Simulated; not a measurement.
# Se6PdNb, r2SCAN: a self-consistent calculation at fixed positions

Program: an electronic-structure code (development build), plane waves with its own PAW datasets. The cell is a known structure type with other elements put in, at an estimated volume. It was generated, and needn't be a real material.

## Input

Lengths are in Å, energies in eV and positions fractional. Keys for the starting density, mixing and convergence are left out.

```yaml
crystal:
  lattice:
    - [3.12543878, 5.41341194, 0.0]
    - [-3.12543878, 5.41341194, 0.0]
    - [0.0, -3.60894163, 5.76258971]
  atoms:
    - { symbol: Se, position: [0.244, 0.624, 0.775] }
    - { symbol: Se, position: [0.907, 0.244, 0.775] }
    - { symbol: Se, position: [0.624, 0.907, 0.775] }
    - { symbol: Se, position: [0.756, 0.376, 0.225] }
    - { symbol: Se, position: [0.093, 0.756, 0.225] }
    - { symbol: Se, position: [0.376, 0.093, 0.225] }
    - { symbol: Pd, position: [0.0, 0.0, 0.0] }
    - { symbol: Nb, position: [0.5, 0.5, 0.5] }
kpoints:
  mp_grid: { grid: [4, 4, 3], shift: [0.5, 0.5, 0.0] }
magnetization:
  spin_polarized: false
scf:
  occupations: { method: fermi_dirac, width: 0.0224 }
  lower_state_search: "off"
hamiltonian:
  pseudopotentials: { kind: paw }
  xc: r2scan
basis:
  ecutwfc: 500
```

## Result

- Free energy: -44417.2271 eV per cell, -5552.1534 eV per atom (its zero depends on the PAW datasets)
- Energy extrapolated to zero smearing: -44417.2196 eV per cell
- Valence electrons: 127
- k-points at the start of the run: 24
- Spin: not polarised

Electrons near each atom are the smooth valence density's integral over a sphere (radii in Å: Se 1.40, Pd 1.40, Nb 1.40). The spheres may overlap, only waves up to 11 Å⁻¹ are summed, and the values aren't ionic charges.

| Atom | Electrons |
|---|---|
| Se 1 | 14.98 |
| Se 2 | 14.98 |
| Se 3 | 14.98 |
| Se 4 | 14.98 |
| Se 5 | 14.98 |
| Se 6 | 14.98 |
| Pd 7 | 18.00 |
| Nb 8 | 11.19 |

Long-wave Fourier components of the smooth valence density, as its integral over the cell times exp(-iG·r), in electrons:

| h k l | d, Å | Re | Im |
|---|---|---|---|
| 0 0 1 | 5.763 | 18.5 | 0.00 |
| 0 1 0 | 5.166 | 9.60 | 0.00 |
| 1 1 -1 | 5.166 | 9.58 | 0.00 |
| 1 0 0 | 5.166 | 9.59 | 0.00 |
| 0 1 -1 | 4.588 | 31.2 | 0.00 |
| 1 1 0 | 4.588 | 31.2 | 0.00 |
| 1 0 -1 | 4.588 | 31.3 | 0.00 |
| 0 1 1 | 3.377 | 14.8 | 0.00 |
| 1 0 1 | 3.377 | 14.7 | 0.00 |
| 1 1 -2 | 3.377 | 14.7 | 0.00 |
| 1 2 -1 | 3.125 | -13.4 | 0.00 |
| 1 -1 0 | 3.125 | -13.4 | 0.00 |
| 2 1 -1 | 3.125 | -13.4 | 0.00 |
| 1 1 1 | 2.914 | 3.32 | 0.00 |

This state isn't known to be the ground state.
